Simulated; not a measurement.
# NdBi3V, a composed functional +U: a self-consistent calculation at fixed positions

Program: an electronic-structure code (development build), plane waves with its own PAW datasets. The cell is a known structure type with other elements put in, then strained and with its atoms displaced. It was generated, and needn't be a real material.

## Input

Lengths are in Å, energies in eV and positions fractional. Keys for the starting density, mixing and convergence are left out.

```yaml
crystal:
  lattice:
    - [5.077078, 0.042241, 0.013691]
    - [0.042241, 5.161744, 0.007256]
    - [0.013691, 0.007256, 5.132287]
  atoms:
    - { symbol: Nd, position: [0.029934, 0.025219, 0.021546] }
    - { symbol: Bi, position: [0.459302, 0.493005, 0.992395] }
    - { symbol: Bi, position: [0.006724, 0.405169, 0.522639] }
    - { symbol: Bi, position: [0.485686, 0.980389, 0.521149] }
    - { symbol: V, position: [0.484659, 0.484339, 0.463793] }
kpoints:
  mp_grid: { grid: [4, 4, 4], shift: [0.5, 0.0, 0.0] }
magnetization:
  spin_polarized: false
scf:
  occupations: { method: fermi_dirac, width: 0.1445 }
hamiltonian:
  pseudopotentials: { kind: paw }
  xc: { exchange: pbe, correlation: none }
  hubbard:
    projectors: all-electron-ortho-atomic
    sites:
      - { species: Nd, l: f, u: 6.73, j: 0.59 }
      - { species: V, l: d, u: 4.7, j: 0.75 }
basis:
  ecutwfc: 420
```

## Result

- Free energy: -46884.4842 eV per cell, -9376.8968 eV per atom (its zero depends on the PAW datasets)
- Energy extrapolated to zero smearing: -46884.3208 eV per cell
- Valence electrons: 72
- k-points at the start of the run: 32
- Spin: not polarised

Electrons near each atom are the smooth valence density's integral over a sphere (radii in Å: Nd 1.40, Bi 1.40, V 1.40). The spheres may overlap, only waves up to 11 Å⁻¹ are summed, and the values aren't ionic charges.

| Atom | Electrons |
|---|---|
| Nd 1 | 11.62 |
| Bi 2 | 13.11 |
| Bi 3 | 13.13 |
| Bi 4 | 13.07 |
| V 5 | 12.63 |

Eigenvalues of the Hubbard occupation matrices (for one spin):

- Nd 1 4f: 0.00 0.00 0.00 0.00 0.00 0.86 0.97
- V 5 3d: 0.17 0.20 0.47 0.57 0.67

Long-wave Fourier components of the smooth valence density, as its integral over the cell times exp(-iG·r), in electrons:

| h k l | d, Å | Re | Im |
|---|---|---|---|
| 0 1 0 | 5.161 | -10.5 | -8.44 |
| 0 0 1 | 5.132 | -12.0 | -0.11 |
| 1 0 0 | 5.077 | -12.0 | -7.50 |
| 1 1 0 | 3.649 | 8.69 | -5.23 |
| 0 1 1 | 3.644 | 6.34 | 4.06 |
| 0 1 -1 | 3.634 | 5.83 | 2.53 |
| 1 0 1 | 3.619 | 7.68 | -1.06 |
| 1 0 -1 | 3.600 | 7.96 | -2.50 |
| 1 -1 0 | 3.590 | 9.66 | 7.67 |
| 1 1 1 | 2.982 | 20.6 | -0.09 |
| 1 1 -1 | 2.966 | 18.9 | 8.45 |
| 1 -1 1 | 2.944 | 19.0 | -7.68 |
| 1 -1 -1 | 2.939 | 20.5 | 0.94 |
| 0 2 0 | 2.581 | 27.7 | 8.04 |

This state isn't known to be the ground state.
